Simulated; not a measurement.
# H4Mo2, LDA with spin-orbit coupling: a self-consistent calculation at fixed positions

Program: an electronic-structure code (development build), plane waves with its own PAW datasets. The cell is a known structure type with other elements put in, then strained and with its atoms displaced. It was generated, and needn't be a real material.

## Input

Lengths are in Å, energies in eV and positions fractional. Keys for the starting density, mixing and convergence are left out.

```yaml
crystal:
  lattice:
    - [4.962828, 0.212644, -0.074043]
    - [0.212644, 4.654599, 0.149816]
    - [-0.042978, 0.08696, 2.765583]
  atoms:
    - { symbol: H, position: [0.249662, 0.308645, 0.017809] }
    - { symbol: H, position: [0.214436, 0.798523, 0.543833] }
    - { symbol: H, position: [0.689273, 0.673101, 0.940855] }
    - { symbol: H, position: [0.815933, 0.218894, 0.444293] }
    - { symbol: Mo, position: [0.960958, 0.958788, 0.940381], spin: 2, spin_axis: [-0.01553, 0.03142, 0.99939] }
    - { symbol: Mo, position: [0.486965, 0.506996, 0.525584], spin: 2, spin_axis: [-0.01553, 0.03142, 0.99939] }
kpoints:
  mp_grid: { grid: [4, 4, 6], shift: [0.5, 0.0, 0.0] }
magnetization:
  noncollinear: true
  spin_orbit: true
scf:
  occupations: { method: fermi_dirac }
hamiltonian:
  pseudopotentials: { kind: paw_fr }
  xc: lda
basis:
  ecutwfc: 420
```

## Result

- Free energy: -9746.6158 eV per cell, -1624.4360 eV per atom (its zero depends on the PAW datasets)
- Energy extrapolated to zero smearing: -9746.5174 eV per cell
- Valence electrons: 32
- k-points at the start of the run: 96
- Spin: spinor wavefunctions
- Total spin moment of the cell: about (0.0, 0.0, 0.1) μB

Electrons near each atom are the smooth valence density's integral over a sphere (radii in Å: H 0.66, Mo 1.40). The spheres may overlap, only waves up to 11 Å⁻¹ are summed, and the values aren't ionic charges. The spin moments are the program's own, under a smooth weight round each atom that overlaps its neighbours', so an atom can show some of a neighbour's spin and they needn't add up to the total.

| Atom | Electrons | Spin moment (x, y, z), μB |
|---|---|---|
| H 1 | 0.59 | 0.00, 0.00, 0.01 |
| H 2 | 0.71 | 0.00, 0.00, 0.01 |
| H 3 | 0.70 | 0.00, 0.00, 0.01 |
| H 4 | 0.67 | 0.00, 0.00, 0.01 |
| Mo 5 | 12.47 | -0.01, 0.00, 0.03 |
| Mo 6 | 12.51 | -0.01, 0.01, 0.04 |

Long-wave Fourier components of the smooth valence density, as its integral over the cell times exp(-iG·r), in electrons:

| h k l | d, Å | Re | Im |
|---|---|---|---|
| 1 0 0 | 4.946 | -0.09 | 1.66 |
| 0 1 0 | 4.634 | -0.62 | 3.14 |
| 1 1 0 | 3.544 | 17.0 | 4.12 |
| 1 -1 0 | 3.239 | 16.5 | 1.17 |
| 0 0 1 | 2.760 | -0.41 | 3.84 |
| 2 0 0 | 2.473 | 9.66 | 3.70 |
| 1 0 -1 | 2.447 | 11.0 | 0.75 |
| 0 1 1 | 2.443 | 9.24 | 2.15 |
| 1 0 1 | 2.375 | 9.78 | 2.72 |
| 0 2 0 | 2.317 | 8.94 | 2.27 |
| 0 1 -1 | 2.306 | 10.7 | 0.02 |
| 2 1 0 | 2.268 | -0.36 | 3.22 |
| 1 1 1 | 2.205 | -3.27 | 4.45 |
| 1 -1 -1 | 2.176 | 1.24 | -3.37 |

This state isn't known to be the ground state.
